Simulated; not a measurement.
# K2SbAuCl6, CAM-B3LYP: a self-consistent calculation at fixed positions

Program: an electronic-structure code (development build), plane waves with its own PAW datasets. The cell is a known structure type with other elements put in, then strained and with its atoms displaced. It was generated, and needn't be a real material.

## Input

Lengths are in Å, energies in eV and positions fractional. Keys for the starting density, mixing and convergence are left out.

```yaml
crystal:
  lattice:
    - [0.085671, 5.181344, 5.203292]
    - [5.284395, 0.028367, 5.260596]
    - [5.293801, 5.248054, 0.018962]
  atoms:
    - { symbol: K, position: [0.28284, 0.241974, 0.247213] }
    - { symbol: K, position: [0.71905, 0.801171, 0.765925] }
    - { symbol: Sb, position: [0.964482, 0.963984, 0.066102] }
    - { symbol: Au, position: [0.439571, 0.509817, 0.545694] }
    - { symbol: Cl, position: [0.750424, 0.20491, 0.328345] }
    - { symbol: Cl, position: [0.245135, 0.756145, 0.245612] }
    - { symbol: Cl, position: [0.276409, 0.724963, 0.736477] }
    - { symbol: Cl, position: [0.771683, 0.270383, 0.724745] }
    - { symbol: Cl, position: [0.254065, 0.265028, 0.732157] }
    - { symbol: Cl, position: [0.771247, 0.785878, 0.217579] }
kpoints:
  mp_grid: { grid: [2, 2, 2], shift: [0, 0, 0] }
magnetization:
  spin_polarized: false
scf:
  occupations: { method: fermi_dirac }
hamiltonian:
  pseudopotentials: { kind: paw }
  xc: cam_b3lyp
basis:
  ecutwfc: 420
```

## Result

The hybrid ran on the mesh above. Its free energy and density were then corrected to a 3×3×3 mesh, by adding the change that a BLYP run showed between the two meshes.

- Free energy: -29292.7301 eV per cell, -2929.2730 eV per atom (its zero depends on the PAW datasets)
- Valence electrons: 94
- k-points at the start of the run: 8
- Spin: not polarised

Electrons near each atom are the smooth valence density's integral over a sphere (radii in Å: K 1.40, Sb 1.40, Au 1.40, Cl 1.28). The spheres may overlap, only waves up to 11 Å⁻¹ are summed, and the values aren't ionic charges.

| Atom | Electrons |
|---|---|
| K 1 | 7.76 |
| K 2 | 7.77 |
| Sb 3 | 13.42 |
| Au 4 | 18.12 |
| Cl 5 | 6.23 |
| Cl 6 | 6.31 |
| Cl 7 | 6.44 |
| Cl 8 | 6.23 |
| Cl 9 | 6.36 |
| Cl 10 | 6.61 |

Long-wave Fourier components of the smooth valence density, as its integral over the cell times exp(-iG·r), in electrons:

| h k l | d, Å | Re | Im |
|---|---|---|---|
| 1 1 1 | 6.082 | -4.76 | -0.10 |
| 0 0 1 | 6.053 | -7.23 | 0.81 |
| 0 1 0 | 6.038 | -0.65 | 3.18 |
| 1 0 0 | 5.950 | -5.42 | -3.58 |
| 0 1 1 | 5.245 | 25.0 | -5.40 |
| 1 1 0 | 5.222 | 23.6 | 14.7 |
| 1 0 1 | 5.200 | 24.3 | -2.86 |
| 1 2 1 | 3.728 | 25.8 | -1.89 |
| 1 1 2 | 3.727 | 26.1 | -7.45 |
| 0 1 -1 | 3.699 | 23.4 | 15.8 |
| 1 0 -1 | 3.674 | 21.9 | 14.6 |
| 2 1 1 | 3.671 | 24.8 | 6.71 |
| 1 -1 0 | 3.659 | 24.5 | 10.4 |
| 1 2 2 | 3.186 | 4.03 | 1.24 |

This state isn't known to be the ground state.
